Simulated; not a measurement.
# Pd4Sb8, PBEsol: a self-consistent calculation at fixed positions

Program: an electronic-structure code (development build), plane waves with its own PAW datasets. The cell matches entry 9012347 of the Crystallography Open Database, at 0.964 times its volume per atom.

## Input

Lengths are in Å, energies in eV and positions fractional. Keys for the starting density, mixing and convergence are left out.

```yaml
crystal:
  lattice:
    - [6.38520867, 0.0, 0.0]
    - [0.0, 6.38520867, 0.0]
    - [0.0, 0.0, 6.38520867]
  atoms:
    - { symbol: Pd, position: [0.0, 0.0, 0.0] }
    - { symbol: Pd, position: [0.5, 0.0, 0.5] }
    - { symbol: Pd, position: [0.5, 0.5, 0.0] }
    - { symbol: Pd, position: [0.0, 0.5, 0.5] }
    - { symbol: Sb, position: [0.3733, 0.3733, 0.3733] }
    - { symbol: Sb, position: [0.1267, 0.6267, 0.8733] }
    - { symbol: Sb, position: [0.8733, 0.1267, 0.6267] }
    - { symbol: Sb, position: [0.6267, 0.8733, 0.1267] }
    - { symbol: Sb, position: [0.6267, 0.6267, 0.6267] }
    - { symbol: Sb, position: [0.8733, 0.3733, 0.1267] }
    - { symbol: Sb, position: [0.1267, 0.8733, 0.3733] }
    - { symbol: Sb, position: [0.3733, 0.1267, 0.8733] }
kpoints:
  mp_grid: { grid: [3, 3, 3], shift: [0.5, 0.5, 0.5] }
magnetization:
  spin_polarized: false
scf:
  occupations: { method: fermi_dirac, width: 0.018 }
  lower_state_search: "off"
hamiltonian:
  pseudopotentials: { kind: paw }
  xc: pbesol
basis:
  ecutwfc: 420
```

## Result

- Free energy: -78895.7585 eV per cell, -6574.6465 eV per atom (its zero depends on the PAW datasets)
- Energy extrapolated to zero smearing: -78895.7583 eV per cell
- Valence electrons: 192
- k-points at the start of the run: 4
- Spin: not polarised

Electrons near each atom are the smooth valence density's integral over a sphere (radii in Å: Pd 1.40, Sb 1.40). The spheres may overlap, only waves up to 11 Å⁻¹ are summed, and the values aren't ionic charges.

| Atom | Electrons |
|---|---|
| Pd 1 | 17.58 |
| Pd 2 | 17.58 |
| Pd 3 | 17.58 |
| Pd 4 | 17.58 |
| Sb 5 | 13.17 |
| Sb 6 | 13.17 |
| Sb 7 | 13.17 |
| Sb 8 | 13.17 |
| Sb 9 | 13.17 |
| Sb 10 | 13.17 |
| Sb 11 | 13.17 |
| Sb 12 | 13.17 |

Long-wave Fourier components of the smooth valence density, as its integral over the cell times exp(-iG·r), in electrons:

| h k l | d, Å | Re | Im |
|---|---|---|---|
| 1 1 1 | 3.687 | 25.2 | 0.00 |
| 1 1 -1 | 3.687 | 25.2 | 0.00 |
| 1 -1 1 | 3.687 | 25.2 | 0.00 |
| 1 -1 -1 | 3.687 | 25.2 | 0.00 |
| 0 0 2 | 3.193 | 47.3 | 0.00 |
| 0 2 0 | 3.193 | 47.3 | 0.00 |
| 2 0 0 | 3.193 | 47.3 | 0.00 |
| 0 2 1 | 2.856 | 48.4 | 0.00 |
| 0 2 -1 | 2.856 | -48.4 | 0.00 |
| 1 0 2 | 2.856 | 48.4 | 0.00 |
| 1 0 -2 | 2.856 | -48.4 | 0.00 |
| 2 1 0 | 2.856 | 48.4 | 0.00 |
| 2 -1 0 | 2.856 | -48.4 | 0.00 |
| 1 1 2 | 2.607 | -31.2 | 0.00 |

This state isn't known to be the ground state.
